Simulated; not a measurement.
# Co4, PBE: a self-consistent calculation at fixed positions

Program: an electronic-structure code (development build), plane waves with its own PAW datasets. The cell is a known structure type with other elements put in, then strained and with its atoms displaced. It was generated, and needn't be a real material.

## Input

Lengths are in Å, energies in eV and positions fractional. Keys for the starting density, mixing and convergence are left out.

```yaml
crystal:
  lattice:
    - [3.072521, 0.013037, -0.002399]
    - [-1.52497, 2.594522, -0.018606]
    - [-0.003659, -0.034876, 4.635718]
  atoms:
    - { symbol: Co, position: [0.012493, 0.962797, 0.954222] }
    - { symbol: Co, position: [0.02309, 0.960157, 0.480353] }
    - { symbol: Co, position: [0.334604, 0.671366, 0.246542] }
    - { symbol: Co, position: [0.675521, 0.275469, 0.746075] }
kpoints:
  mp_grid: { grid: [7, 7, 4], shift: [0.0, 0.5, 0.0] }
magnetization:
  spin_polarized: false
scf:
  occupations: { method: fermi_dirac }
  lower_state_search: "off"
hamiltonian:
  pseudopotentials: { kind: paw }
  xc: pbe
basis:
  ecutwfc: 420
```

## Result

- Free energy: -20498.2251 eV per cell, -5124.5563 eV per atom (its zero depends on the PAW datasets)
- Energy extrapolated to zero smearing: -20498.1138 eV per cell
- Valence electrons: 68
- k-points at the start of the run: 99
- Spin: not polarised

Electrons near each atom are the smooth valence density's integral over a sphere (radii in Å: Co 1.39). The spheres may overlap, only waves up to 11 Å⁻¹ are summed, and the values aren't ionic charges.

| Atom | Electrons |
|---|---|
| Co 1 | 18.63 |
| Co 2 | 18.62 |
| Co 3 | 18.11 |
| Co 4 | 18.55 |

Long-wave Fourier components of the smooth valence density, as its integral over the cell times exp(-iG·r), in electrons:

| h k l | d, Å | Re | Im |
|---|---|---|---|
| 0 0 1 | 4.635 | -0.54 | 2.38 |
| 1 0 0 | 2.655 | 12.1 | -2.26 |
| 1 -1 0 | 2.635 | 6.39 | -4.99 |
| 0 1 0 | 2.601 | 15.2 | 4.32 |
| 0 0 2 | 2.318 | -2.02 | 7.55 |
| 1 0 -1 | 2.313 | 18.5 | -2.04 |
| 1 -1 1 | 2.297 | 15.9 | -0.13 |
| 1 0 1 | 2.295 | -19.0 | 2.62 |
| 1 -1 -1 | 2.285 | -15.8 | 2.70 |
| 0 1 -1 | 2.283 | -19.9 | -4.82 |
| 0 1 1 | 2.254 | 18.9 | 5.19 |
| 1 0 -2 | 1.754 | 22.5 | -8.98 |
| 1 -1 2 | 1.746 | 27.6 | -0.78 |
| 0 1 -2 | 1.743 | 21.7 | -2.14 |

This state isn't known to be the ground state.
